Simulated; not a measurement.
# Cr4Co4Te8, BLYP: a self-consistent calculation at fixed positions

Program: an electronic-structure code (development build), plane waves with its own PAW datasets. The cell is a known structure type with other elements put in, then strained and with its atoms displaced. It was generated, and needn't be a real material.

## Input

Lengths are in Å, energies in eV and positions fractional. Keys for the starting density, mixing and convergence are left out.

```yaml
crystal:
  lattice:
    - [8.300622, 0.111122, 0.167882]
    - [4.048041, -7.095042, 0.055713]
    - [-0.133556, -0.0244, -6.103291]
  atoms:
    - { symbol: Cr, position: [0.796872, 0.014987, 0.028592] }
    - { symbol: Cr, position: [0.670183, 0.016228, 0.533735] }
    - { symbol: Cr, position: [0.208852, 0.976521, 0.006094] }
    - { symbol: Cr, position: [0.299211, 0.989516, 0.516117] }
    - { symbol: Co, position: [0.467774, 0.106774, 0.851941] }
    - { symbol: Co, position: [0.048306, 0.924341, 0.332633] }
    - { symbol: Co, position: [0.537614, 0.885804, 0.136547] }
    - { symbol: Co, position: [0.955781, 0.086472, 0.628114] }
    - { symbol: Te, position: [0.581696, 0.347083, 0.757422] }
    - { symbol: Te, position: [0.904252, 0.727031, 0.286651] }
    - { symbol: Te, position: [0.420459, 0.677693, 0.267072] }
    - { symbol: Te, position: [0.107539, 0.279537, 0.767552] }
    - { symbol: Te, position: [0.120217, 0.754512, 0.747278] }
    - { symbol: Te, position: [0.37341, 0.233222, 0.25806] }
    - { symbol: Te, position: [0.898956, 0.236089, 0.269084] }
    - { symbol: Te, position: [0.596364, 0.760395, 0.746039] }
kpoints:
  mp_grid: { grid: [3, 3, 3], shift: [0.5, 0.5, 0.0] }
magnetization:
  spin_polarized: false
scf:
  occupations: { method: fermi_dirac }
  lower_state_search: "off"
hamiltonian:
  pseudopotentials: { kind: paw }
  xc: blyp
basis:
  ecutwfc: 420
```

## Result

- Free energy: -90049.8086 eV per cell, -5628.1130 eV per atom (its zero depends on the PAW datasets)
- Energy extrapolated to zero smearing: -90049.4171 eV per cell
- Valence electrons: 252
- k-points at the start of the run: 14
- Spin: not polarised

Electrons near each atom are the smooth valence density's integral over a sphere (radii in Å: Cr 1.40, Co 1.39, Te 1.40). The spheres may overlap, only waves up to 11 Å⁻¹ are summed, and the values aren't ionic charges.

| Atom | Electrons |
|---|---|
| Cr 1 | 13.18 |
| Cr 2 | 13.22 |
| Cr 3 | 13.29 |
| Cr 4 | 13.33 |
| Co 5 | 16.85 |
| Co 6 | 17.32 |
| Co 7 | 16.85 |
| Co 8 | 17.07 |
| Te 9 | 14.09 |
| Te 10 | 14.24 |
| Te 11 | 14.17 |
| Te 12 | 14.22 |
| Te 13 | 14.11 |
| Te 14 | 14.13 |
| Te 15 | 14.29 |
| Te 16 | 14.21 |

Long-wave Fourier components of the smooth valence density, as its integral over the cell times exp(-iG·r), in electrons:

| h k l | d, Å | Re | Im |
|---|---|---|---|
| 1 0 0 | 7.260 | -5.58 | -5.05 |
| 0 1 0 | 7.149 | 88.8 | 1.15 |
| 1 1 0 | 7.089 | 8.04 | -6.00 |
| 0 0 1 | 6.099 | -4.26 | 0.03 |
| 1 0 -1 | 4.766 | -22.4 | 6.46 |
| 1 1 -1 | 4.699 | -16.4 | 3.17 |
| 0 1 1 | 4.656 | 21.4 | -4.17 |
| 0 1 -1 | 4.624 | -23.1 | 3.41 |
| 1 0 1 | 4.580 | -19.7 | -9.05 |
| 1 1 1 | 4.551 | -19.0 | -2.23 |
| 1 -1 0 | 4.182 | 6.48 | 1.87 |
| 2 1 0 | 4.146 | 22.2 | 2.36 |
| 1 2 0 | 4.084 | 1.58 | 1.01 |
| 2 0 0 | 3.630 | 41.2 | -3.91 |

This state isn't known to be the ground state.
